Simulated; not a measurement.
# Br5NiF, r2SCAN: a self-consistent calculation at fixed positions

Program: an electronic-structure code (development build), plane waves with its own PAW datasets. The system is an isolated atom, molecule or cluster in a periodic box.

## Input

Lengths are in Å, energies in eV and positions fractional. Keys for the starting density, mixing and convergence are left out.

```yaml
crystal:
  lattice:
    - [13.276146, 0.0, 0.0]
    - [0.0, 13.388142, 0.0]
    - [0.0, 0.0, 13.314833]
  atoms:
    - { symbol: Br, position: [0.465925002, 0.320835001, 0.453828524] }
    - { symbol: Br, position: [0.323541523, 0.547182473, 0.576912704] }
    - { symbol: Ni, position: [0.520041234, 0.679164999, 0.532868373] }
    - { symbol: F, position: [0.48743777, 0.504702046, 0.490906189] }
    - { symbol: Br, position: [0.428373691, 0.585259687, 0.322601456] }
    - { symbol: Br, position: [0.578058083, 0.49090354, 0.677398544] }
    - { symbol: Br, position: [0.676458477, 0.537302501, 0.421539948] }
kpoints:
  mp_grid: { grid: [1, 1, 1], shift: [0.0, 0.0, 0.0] }
magnetization:
  spin_polarized: false
scf:
  occupations: { method: fermi_dirac }
  lower_state_search: "off"
hamiltonian:
  pseudopotentials: { kind: paw }
  xc: r2scan
basis:
  ecutwfc: 500
```

## Result

- Free energy: -20608.8263 eV per cell, -2944.1180 eV per atom (its zero depends on the PAW datasets)
- Energy extrapolated to zero smearing: -20608.4295 eV per cell
- Valence electrons: 60
- k-points at the start of the run: 1
- Spin: not polarised

Electrons near each atom are the smooth valence density's integral over a sphere (radii in Å: Br 1.40, Ni 1.38, F 0.96). The spheres may overlap, only waves up to 11 Å⁻¹ are summed, and the values aren't ionic charges.

| Atom | Electrons |
|---|---|
| Br 1 | 5.73 |
| Br 2 | 5.77 |
| Ni 3 | 16.59 |
| F 4 | 6.49 |
| Br 5 | 5.77 |
| Br 6 | 5.78 |
| Br 7 | 5.78 |

Long-wave Fourier components of the smooth valence density, as its integral over the cell times exp(-iG·r), in electrons:

| h k l | d, Å | Re | Im |
|---|---|---|---|
| 0 1 0 | 13.388 | -43.0 | 16.3 |
| 0 0 1 | 13.315 | -48.2 | 1.16 |
| 1 0 0 | 13.276 | -48.7 | 0.45 |
| 0 1 1 | 9.441 | 31.3 | -15.0 |
| 0 1 -1 | 9.441 | 34.6 | -12.9 |
| 1 1 0 | 9.427 | 31.9 | -14.4 |
| 1 -1 0 | 9.427 | 34.3 | 13.4 |
| 1 0 1 | 9.401 | 38.8 | -1.48 |
| 1 0 -1 | 9.401 | 40.1 | 0.82 |
| 1 1 1 | 7.694 | -21.5 | 13.4 |
| 1 1 -1 | 7.694 | -25.4 | 11.1 |
| 1 -1 1 | 7.694 | -29.1 | -11.2 |
| 1 -1 -1 | 7.694 | -25.6 | -12.6 |
| 0 2 0 | 6.694 | 11.3 | -19.2 |

This state isn't known to be the ground state.
